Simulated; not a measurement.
# B4La2Ni5, a composed functional: a self-consistent calculation at fixed positions

Program: an electronic-structure code (development build), plane waves with its own PAW datasets. The cell is a crystal's, with a point defect. It was generated, and needn't be a real material.

## Input

Lengths are in Å, energies in eV and positions fractional. Keys for the starting density, mixing and convergence are left out.

```yaml
crystal:
  lattice:
    - [0.004995, 5.116701, 0.093404]
    - [4.870842, -2.553612, -0.114128]
    - [1.054185, 2.458847, -5.635214]
  atoms:
    - { symbol: B, position: [0.406849, 0.595341, 0.832725] }
    - { symbol: B, position: [0.612306, 0.413173, 0.163446] }
    - { symbol: La, position: [0.087313, 0.80895, 0.654886] }
    - { symbol: La, position: [0.93741, 0.188204, 0.341548] }
    - { symbol: B, position: [0.441362, 0.25343, 0.861617] }
    - { symbol: Ni, position: [0.058454, 0.731739, 0.12212] }
    - { symbol: Ni, position: [0.533079, 0.713167, 0.122634] }
    - { symbol: Ni, position: [0.969155, 0.283063, 0.871595] }
    - { symbol: Ni, position: [0.510553, 0.516775, 0.486743] }
    - { symbol: B, position: [0.466079, 0.080495, 0.130165] }
    - { symbol: Ni, position: [0.539981, 0.94773, 0.846652] }
kpoints:
  mp_grid: { grid: [5, 4, 3], shift: [0.0, 0.5, 0.0] }
magnetization:
  spin_polarized: false
scf:
  occupations: { method: fermi_dirac, width: 0.0458 }
  lower_state_search: "off"
hamiltonian:
  pseudopotentials: { kind: paw }
  xc: { exchange: r2scan, correlation: pbe }
basis:
  ecutwfc: 500
```

## Result

- Free energy: -42378.8754 eV per cell, -3852.6250 eV per atom (its zero depends on the PAW datasets)
- Energy extrapolated to zero smearing: -42378.8587 eV per cell
- Valence electrons: 124
- k-points at the start of the run: 30
- Spin: not polarised

Electrons near each atom are the smooth valence density's integral over a sphere (radii in Å: B 1.15, La 1.40, Ni 1.38). The spheres may overlap, only waves up to 11 Å⁻¹ are summed, and the values aren't ionic charges.

| Atom | Electrons |
|---|---|
| B 1 | 3.31 |
| B 2 | 3.21 |
| La 3 | 8.30 |
| La 4 | 8.31 |
| B 5 | 2.70 |
| Ni 6 | 18.19 |
| Ni 7 | 18.33 |
| Ni 8 | 18.04 |
| Ni 9 | 17.87 |
| B 10 | 3.32 |
| Ni 11 | 19.24 |

Long-wave Fourier components of the smooth valence density, as its integral over the cell times exp(-iG·r), in electrons:

| h k l | d, Å | Re | Im |
|---|---|---|---|
| 0 0 1 | 5.664 | 25.0 | 1.15 |
| 0 1 0 | 4.779 | -6.20 | 19.6 |
| 1 -1 0 | 4.366 | -4.65 | 20.7 |
| 1 0 1 | 4.294 | 6.73 | 1.32 |
| 1 0 0 | 4.117 | -12.0 | 3.67 |
| 0 1 1 | 4.066 | 31.9 | 23.8 |
| 1 -1 1 | 4.010 | -36.0 | -2.81 |
| 0 1 -1 | 3.344 | -3.72 | -2.53 |
| 1 -1 -1 | 3.085 | -13.6 | 24.8 |
| 1 0 2 | 2.990 | -20.2 | -0.63 |
| 0 0 2 | 2.832 | 4.12 | 1.13 |
| 1 0 -1 | 2.816 | 10.3 | 1.08 |
| 1 -2 0 | 2.737 | -37.3 | 0.03 |
| 1 1 1 | 2.733 | -15.0 | -20.2 |

This state isn't known to be the ground state.
